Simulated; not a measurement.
# Ge2Ga4, PBE: a self-consistent calculation at fixed positions

Program: an electronic-structure code (development build), plane waves with its own PAW datasets. The system is an isolated atom, molecule or cluster in a periodic box.

## Input

Lengths are in Å, energies in eV and positions fractional. Keys for the starting density, mixing and convergence are left out.

```yaml
crystal:
  lattice:
    - [13.047918, 0.0, 0.0]
    - [0.0, 13.047918, 0.0]
    - [0.0, 0.0, 13.047918]
  atoms:
    - { symbol: Ge, position: [0.5, 0.5, 0.5] }
    - { symbol: Ga, position: [0.333328435, 0.5, 0.601145622] }
    - { symbol: Ga, position: [0.5, 0.333328435, 0.601145622] }
    - { symbol: Ge, position: [0.5, 0.5, 0.313269622] }
    - { symbol: Ga, position: [0.666671565, 0.5, 0.601145622] }
    - { symbol: Ga, position: [0.5, 0.666671565, 0.601145622] }
kpoints:
  mp_grid: { grid: [1, 1, 1], shift: [0.0, 0.0, 0.0] }
magnetization:
  spin_polarized: false
scf:
  occupations: { method: fermi_dirac }
  lower_state_search: "off"
hamiltonian:
  pseudopotentials: { kind: paw }
  xc: pbe
basis:
  ecutwfc: 420
```

## Result

- Free energy: -23715.3653 eV per cell, -3952.5609 eV per atom (its zero depends on the PAW datasets)
- Energy extrapolated to zero smearing: -23715.2939 eV per cell
- Valence electrons: 80
- k-points at the start of the run: 1
- Spin: not polarised

Electrons near each atom are the smooth valence density's integral over a sphere (radii in Å: Ge 1.40, Ga 1.40). The spheres may overlap, only waves up to 11 Å⁻¹ are summed, and the values aren't ionic charges.

| Atom | Electrons |
|---|---|
| Ge 1 | 13.15 |
| Ga 2 | 11.68 |
| Ga 3 | 11.68 |
| Ge 4 | 12.49 |
| Ga 5 | 11.68 |
| Ga 6 | 11.68 |

Long-wave Fourier components of the smooth valence density, as its integral over the cell times exp(-iG·r), in electrons:

| h k l | d, Å | Re | Im |
|---|---|---|---|
| 0 0 1 | 13.048 | -59.7 | 17.5 |
| 0 1 0 | 13.048 | -65.3 | 0.00 |
| 1 0 0 | 13.048 | -65.3 | 0.00 |
| 0 1 1 | 9.226 | 48.3 | -9.72 |
| 0 1 -1 | 9.226 | 48.3 | 9.72 |
| 1 0 1 | 9.226 | 48.3 | -9.72 |
| 1 0 -1 | 9.226 | 48.3 | 9.72 |
| 1 1 0 | 9.226 | 51.3 | 0.00 |
| 1 -1 0 | 9.226 | 51.3 | 0.00 |
| 1 1 1 | 7.533 | -37.6 | 2.31 |
| 1 1 -1 | 7.533 | -37.6 | -2.31 |
| 1 -1 1 | 7.533 | -37.6 | 2.31 |
| 1 -1 -1 | 7.533 | -37.6 | -2.31 |
| 0 0 2 | 6.524 | 17.8 | -36.1 |

This state isn't known to be the ground state.
